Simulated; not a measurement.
# Cd2FeF6Na, PBE +U: a self-consistent calculation at fixed positions

Program: an electronic-structure code (development build), plane waves with its own PAW datasets. The cell is a known structure type with other elements put in, then strained and with its atoms displaced. It was generated, and needn't be a real material.

## Input

Lengths are in Å, energies in eV and positions fractional. Keys for the starting density, mixing and convergence are left out.

```yaml
crystal:
  lattice:
    - [-0.087185, 3.871885, 3.881044]
    - [3.859302, -0.151604, 3.945463]
    - [3.882326, 3.959327, -0.174628]
  atoms:
    - { symbol: Cd, position: [0.25582, 0.248093, 0.249531] }
    - { symbol: Cd, position: [0.74226, 0.761286, 0.746665] }
    - { symbol: Fe, position: [0.002862, 0.997241, 0.002071] }
    - { symbol: F, position: [0.780006, 0.235051, 0.216185] }
    - { symbol: F, position: [0.228708, 0.781314, 0.217224] }
    - { symbol: F, position: [0.220245, 0.786343, 0.774829] }
    - { symbol: F, position: [0.777086, 0.218149, 0.779771] }
    - { symbol: F, position: [0.227328, 0.227928, 0.767348] }
    - { symbol: F, position: [0.772422, 0.782504, 0.229604] }
    - { symbol: Na, position: [0.49869, 0.501825, 0.496488] }
kpoints:
  mp_grid: { grid: [4, 4, 4], shift: [0.5, 0.0, 0.0] }
magnetization:
  spin_polarized: false
scf:
  occupations: { method: cold, width: 0.1263 }
hamiltonian:
  pseudopotentials: { kind: paw }
  xc: pbe
  hubbard:
    sites: [{ species: Fe, l: d, u_eff: 4.13 }]
    projectors: all-electron-ortho-atomic
basis:
  ecutwfc: 420
```

## Result

- Free energy: -27323.8702 eV per cell, -2732.3870 eV per atom (its zero depends on the PAW datasets)
- Energy extrapolated to zero smearing: -27323.8681 eV per cell
- Valence electrons: 107
- k-points at the start of the run: 32
- Spin: not polarised

Electrons near each atom are the smooth valence density's integral over a sphere (radii in Å: Cd 1.40, Fe 1.40, F 0.96, Na 1.40). The spheres may overlap, only waves up to 11 Å⁻¹ are summed, and the values aren't ionic charges.

| Atom | Electrons |
|---|---|
| Cd 1 | 18.37 |
| Cd 2 | 18.37 |
| Fe 3 | 18.72 |
| F 4 | 6.76 |
| F 5 | 6.76 |
| F 6 | 6.78 |
| F 7 | 6.75 |
| F 8 | 6.73 |
| F 9 | 6.75 |
| Na 10 | 8.67 |

Eigenvalues of the Hubbard occupation matrices (for one spin):

- Fe 3 3d: 0.19 0.20 0.92 0.94 0.95

Long-wave Fourier components of the smooth valence density, as its integral over the cell times exp(-iG·r), in electrons:

| h k l | d, Å | Re | Im |
|---|---|---|---|
| 0 0 1 | 4.688 | 11.9 | -0.24 |
| 0 1 0 | 4.652 | 13.9 | 0.06 |
| 1 0 0 | 4.557 | 10.5 | -0.34 |
| 1 1 1 | 4.424 | 12.4 | -0.48 |
| 1 1 0 | 3.994 | 1.93 | 0.04 |
| 1 0 1 | 3.986 | 2.15 | -0.17 |
| 0 1 1 | 3.913 | 2.15 | 0.97 |
| 0 1 -1 | 2.910 | 34.5 | -1.48 |
| 1 0 -1 | 2.836 | 33.8 | -0.21 |
| 1 -1 0 | 2.817 | 33.8 | 0.54 |
| 1 1 2 | 2.768 | 33.4 | -0.06 |
| 1 2 1 | 2.756 | 33.4 | 0.60 |
| 2 1 1 | 2.740 | 33.0 | -0.26 |
| 1 1 -1 | 2.460 | 4.49 | 0.19 |

This state isn't known to be the ground state.
